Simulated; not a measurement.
# CAgRb2Br6, PBE: a self-consistent calculation at fixed positions

Program: an electronic-structure code (development build), plane waves with its own PAW datasets. The cell is a known structure type with other elements put in, at an estimated volume. It was generated, and needn't be a real material.

## Input

Lengths are in Å, energies in eV and positions fractional. Keys for the starting density, mixing and convergence are left out.

```yaml
crystal:
  lattice:
    - [0.0, 5.451512, 5.451512]
    - [5.451512, 0.0, 5.451512]
    - [5.451512, 5.451512, 0.0]
  atoms:
    - { symbol: C, position: [0.0, 0.0, 0.0] }
    - { symbol: Ag, position: [0.5, 0.5, 0.5] }
    - { symbol: Rb, position: [0.25, 0.25, 0.25] }
    - { symbol: Rb, position: [0.75, 0.75, 0.75] }
    - { symbol: Br, position: [0.25055, 0.74945, 0.25055] }
    - { symbol: Br, position: [0.25055, 0.74945, 0.74945] }
    - { symbol: Br, position: [0.74945, 0.25055, 0.74945] }
    - { symbol: Br, position: [0.74945, 0.25055, 0.25055] }
    - { symbol: Br, position: [0.25055, 0.25055, 0.74945] }
    - { symbol: Br, position: [0.74945, 0.74945, 0.25055] }
kpoints:
  mp_grid: { grid: [3, 3, 3], shift: [0.0, 0.0, 0.0] }
magnetization:
  spin_polarized: false
scf:
  occupations: { method: fermi_dirac }
  lower_state_search: "off"
hamiltonian:
  pseudopotentials: { kind: paw }
  xc: pbe
basis:
  ecutwfc: 420
```

## Result

- Free energy: -31078.1328 eV per cell, -3107.8133 eV per atom (its zero depends on the PAW datasets)
- Energy extrapolated to zero smearing: -31078.0560 eV per cell
- Valence electrons: 83
- k-points at the start of the run: 4
- Spin: not polarised

Electrons near each atom are the smooth valence density's integral over a sphere (radii in Å: C 1.06, Ag 1.40, Rb 1.40, Br 1.40). The spheres may overlap, only waves up to 11 Å⁻¹ are summed, and the values aren't ionic charges.

| Atom | Electrons |
|---|---|
| C 1 | 2.85 |
| Ag 2 | 17.90 |
| Rb 3 | 7.43 |
| Rb 4 | 7.43 |
| Br 5 | 5.97 |
| Br 6 | 5.97 |
| Br 7 | 5.97 |
| Br 8 | 5.97 |
| Br 9 | 5.97 |
| Br 10 | 5.97 |

Long-wave Fourier components of the smooth valence density, as its integral over the cell times exp(-iG·r), in electrons:

| h k l | d, Å | Re | Im |
|---|---|---|---|
| 0 0 1 | 6.295 | -13.8 | 0.00 |
| 0 1 0 | 6.295 | -13.8 | 0.00 |
| 1 0 0 | 6.295 | -13.8 | 0.00 |
| 1 1 1 | 6.295 | -13.8 | 0.00 |
| 0 1 1 | 5.452 | 16.9 | 0.00 |
| 1 0 1 | 5.452 | 16.9 | 0.00 |
| 1 1 0 | 5.452 | 16.9 | 0.00 |
| 0 1 -1 | 3.855 | 19.6 | 0.00 |
| 1 0 -1 | 3.855 | 19.6 | 0.00 |
| 1 1 2 | 3.855 | 19.6 | 0.00 |
| 1 2 1 | 3.855 | 19.6 | 0.00 |
| 1 -1 0 | 3.855 | 19.6 | 0.00 |
| 2 1 1 | 3.855 | 19.6 | 0.00 |
| 0 1 2 | 3.287 | -11.0 | 0.00 |

This state isn't known to be the ground state.
